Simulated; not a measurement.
# F6Cs2Co, PBE: a self-consistent calculation at fixed positions

Program: an electronic-structure code (development build), plane waves with its own PAW datasets. The cell is a known structure type with other elements put in, at an estimated volume. It was generated, and needn't be a real material.

## Input

Lengths are in Å, energies in eV and positions fractional. Keys for the starting density, mixing and convergence are left out.

```yaml
crystal:
  lattice:
    - [0.0, 4.270073, 4.270073]
    - [4.270073, 0.0, 4.270073]
    - [4.270073, 4.270073, 0.0]
  atoms:
    - { symbol: F, position: [0.805, 0.195, 0.195] }
    - { symbol: F, position: [0.195, 0.805, 0.195] }
    - { symbol: F, position: [0.195, 0.805, 0.805] }
    - { symbol: F, position: [0.805, 0.195, 0.805] }
    - { symbol: F, position: [0.195, 0.195, 0.805] }
    - { symbol: F, position: [0.805, 0.805, 0.195] }
    - { symbol: Cs, position: [0.25, 0.25, 0.25] }
    - { symbol: Cs, position: [0.75, 0.75, 0.75] }
    - { symbol: Co, position: [0.0, 0.0, 0.0] }
kpoints:
  mp_grid: { grid: [4, 4, 4], shift: [0.0, 0.0, 0.0] }
magnetization:
  spin_polarized: false
scf:
  occupations: { method: fermi_dirac }
  lower_state_search: "off"
hamiltonian:
  pseudopotentials: { kind: paw }
  xc: pbe
basis:
  ecutwfc: 420
```

## Result

- Free energy: -21320.0693 eV per cell, -2368.8966 eV per atom (its zero depends on the PAW datasets)
- Energy extrapolated to zero smearing: -21319.9393 eV per cell
- Valence electrons: 77
- k-points at the start of the run: 8
- Spin: not polarised

Electrons near each atom are the smooth valence density's integral over a sphere (radii in Å: F 0.96, Cs 1.40, Co 1.39). The spheres may overlap, only waves up to 11 Å⁻¹ are summed, and the values aren't ionic charges.

| Atom | Electrons |
|---|---|
| F 1 | 6.80 |
| F 2 | 6.80 |
| F 3 | 6.80 |
| F 4 | 6.80 |
| F 5 | 6.80 |
| F 6 | 6.80 |
| Cs 7 | 6.73 |
| Cs 8 | 6.73 |
| Co 9 | 21.63 |

Long-wave Fourier components of the smooth valence density, as its integral over the cell times exp(-iG·r), in electrons:

| h k l | d, Å | Re | Im |
|---|---|---|---|
| 0 0 1 | 4.931 | 27.8 | 0.00 |
| 0 1 0 | 4.931 | 27.8 | 0.00 |
| 1 0 0 | 4.931 | 27.8 | 0.00 |
| 1 1 1 | 4.931 | 27.8 | 0.00 |
| 0 1 1 | 4.270 | 19.3 | 0.00 |
| 1 0 1 | 4.270 | 19.3 | 0.00 |
| 1 1 0 | 4.270 | 19.3 | 0.00 |
| 0 1 -1 | 3.019 | 12.4 | 0.00 |
| 1 0 -1 | 3.019 | 12.4 | 0.00 |
| 1 1 2 | 3.019 | 12.4 | 0.00 |
| 1 2 1 | 3.019 | 12.4 | 0.00 |
| 1 -1 0 | 3.019 | 12.4 | 0.00 |
| 2 1 1 | 3.019 | 12.4 | 0.00 |
| 0 1 2 | 2.575 | 9.46 | 0.00 |

This state isn't known to be the ground state.
